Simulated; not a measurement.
# Ti2P2Ag2, PBE: a self-consistent calculation at fixed positions

Program: an electronic-structure code (development build), plane waves with its own PAW datasets. The cell is a known structure type with other elements put in, at an estimated volume. It was generated, and needn't be a real material.

## Input

Lengths are in Å, energies in eV and positions fractional. Keys for the starting density, mixing and convergence are left out.

```yaml
crystal:
  lattice:
    - [2.012606, 3.485935, 0.0]
    - [-2.012606, 3.485935, 0.0]
    - [0.0, 0.0, 7.903596]
  atoms:
    - { symbol: Ti, position: [0.0, 0.0, 0.0] }
    - { symbol: Ti, position: [0.0, 0.0, 0.5] }
    - { symbol: P, position: [0.3333, 0.3334, 0.25] }
    - { symbol: P, position: [0.6666, 0.6667, 0.75] }
    - { symbol: Ag, position: [0.3333, 0.3334, 0.75] }
    - { symbol: Ag, position: [0.6666, 0.6667, 0.25] }
kpoints:
  mp_grid: { grid: [5, 5, 3], shift: [0.0, 0.0, 0.0] }
magnetization:
  spin_polarized: false
scf:
  occupations: { method: methfessel_paxton, width: 0.0534 }
  lower_state_search: "off"
hamiltonian:
  pseudopotentials: { kind: paw }
  xc: pbe
basis:
  ecutwfc: 420
```

## Result

- Free energy: -21691.4356 eV per cell, -3615.2393 eV per atom (its zero depends on the PAW datasets)
- Energy extrapolated to zero smearing: -21691.4357 eV per cell
- Valence electrons: 72
- k-points at the start of the run: 18
- Spin: not polarised

Electrons near each atom are the smooth valence density's integral over a sphere (radii in Å: Ti 1.40, P 1.39, Ag 1.40). The spheres may overlap, only waves up to 11 Å⁻¹ are summed, and the values aren't ionic charges.

| Atom | Electrons |
|---|---|
| Ti 1 | 10.47 |
| Ti 2 | 10.47 |
| P 3 | 4.80 |
| P 4 | 4.80 |
| Ag 5 | 18.51 |
| Ag 6 | 18.51 |

Long-wave Fourier components of the smooth valence density, as its integral over the cell times exp(-iG·r), in electrons:

| h k l | d, Å | Re | Im |
|---|---|---|---|
| 0 0 2 | 3.952 | -17.6 | 0.00 |
| 0 1 0 | 3.486 | -0.19 | 0.01 |
| 1 0 0 | 3.486 | -0.19 | -0.01 |
| 1 1 0 | 3.486 | -0.18 | 0.00 |
| 0 1 1 | 3.189 | 19.3 | -0.01 |
| 0 1 -1 | 3.189 | -19.3 | 0.01 |
| 1 0 1 | 3.189 | 19.3 | 0.01 |
| 1 0 -1 | 3.189 | -19.3 | -0.01 |
| 1 1 1 | 3.189 | -19.3 | 0.00 |
| 1 1 -1 | 3.189 | 19.3 | 0.00 |
| 0 1 2 | 2.614 | 25.3 | 0.00 |
| 0 1 -2 | 2.614 | 25.3 | 0.00 |
| 1 0 2 | 2.614 | 25.3 | 0.00 |
| 1 0 -2 | 2.614 | 25.3 | 0.00 |

This state isn't known to be the ground state.
